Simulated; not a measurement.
# Ge4Cu2Fe4, r2SCAN with spin-orbit coupling: a self-consistent calculation at fixed positions

Program: an electronic-structure code (development build), plane waves with its own PAW datasets. The cell matches entry 1540756 of the Crystallography Open Database, at 1.026 times its volume per atom.

## Input

Lengths are in Å, energies in eV and positions fractional. Keys for the starting density, mixing and convergence are left out.

```yaml
crystal:
  lattice:
    - [5.020794, 0.0, 0.0]
    - [0.0, 4.004128, 0.0]
    - [0.0, 0.0, 6.835259]
  atoms:
    - { symbol: Ge, position: [0.25, 0.5, 0.803] }
    - { symbol: Ge, position: [0.75, 0.5, 0.197] }
    - { symbol: Cu, position: [0.0, 0.0, 0.0] }
    - { symbol: Cu, position: [0.5, 0.0, 0.0] }
    - { symbol: Fe, position: [0.25, 0.5, 0.154] }
    - { symbol: Fe, position: [0.75, 0.5, 0.846] }
    - { symbol: Fe, position: [0.0, 0.5, 0.5] }
    - { symbol: Fe, position: [0.5, 0.5, 0.5] }
    - { symbol: Ge, position: [0.25, 0.0, 0.374] }
    - { symbol: Ge, position: [0.75, 0.0, 0.626] }
kpoints:
  mp_grid: { grid: [4, 5, 3], shift: [0.5, 0.5, 0.0] }
magnetization:
  noncollinear: true
  spin_orbit: true
scf:
  occupations: { method: fermi_dirac }
hamiltonian:
  pseudopotentials: { kind: paw_fr }
  xc: r2scan
basis:
  ecutwfc: 500
```

## Result

- Free energy: -48396.2576 eV per cell, -4839.6258 eV per atom (its zero depends on the PAW datasets)
- Energy extrapolated to zero smearing: -48396.1008 eV per cell
- Valence electrons: 158
- k-points at the start of the run: 12
- Spin: spinor wavefunctions, with every site's spin moment under 0.01 μB

Electrons near each atom are the smooth valence density's integral over a sphere (radii in Å: Ge 1.40, Cu 1.40, Fe 1.40). The spheres may overlap, only waves up to 11 Å⁻¹ are summed, and the values aren't ionic charges.

| Atom | Electrons |
|---|---|
| Ge 1 | 13.18 |
| Ge 2 | 13.18 |
| Cu 3 | 18.74 |
| Cu 4 | 18.74 |
| Fe 5 | 16.03 |
| Fe 6 | 16.03 |
| Fe 7 | 16.13 |
| Fe 8 | 16.13 |
| Ge 9 | 13.08 |
| Ge 10 | 13.08 |

Long-wave Fourier components of the smooth valence density, as its integral over the cell times exp(-iG·r), in electrons:

| h k l | d, Å | Re | Im |
|---|---|---|---|
| 0 0 1 | 6.835 | 13.3 | 0.00 |
| 1 0 1 | 4.046 | -16.6 | 0.00 |
| 1 0 -1 | 4.046 | 16.6 | 0.00 |
| 0 1 0 | 4.004 | -20.2 | 0.00 |
| 0 1 1 | 3.455 | 20.2 | 0.00 |
| 0 1 -1 | 3.455 | 20.2 | 0.00 |
| 0 0 2 | 3.418 | 30.1 | 0.00 |
| 1 1 1 | 2.846 | -12.7 | 0.00 |
| 1 1 -1 | 2.846 | 12.7 | 0.00 |
| 1 -1 1 | 2.846 | -12.7 | 0.00 |
| 1 -1 -1 | 2.846 | 12.7 | 0.00 |
| 1 0 2 | 2.825 | 9.33 | 0.00 |
| 1 0 -2 | 2.825 | -9.33 | 0.00 |
| 0 1 2 | 2.599 | 27.4 | 0.00 |

A later search on this cell and these settings reached a state 179 meV per atom lower, so the state above isn't the ground state.
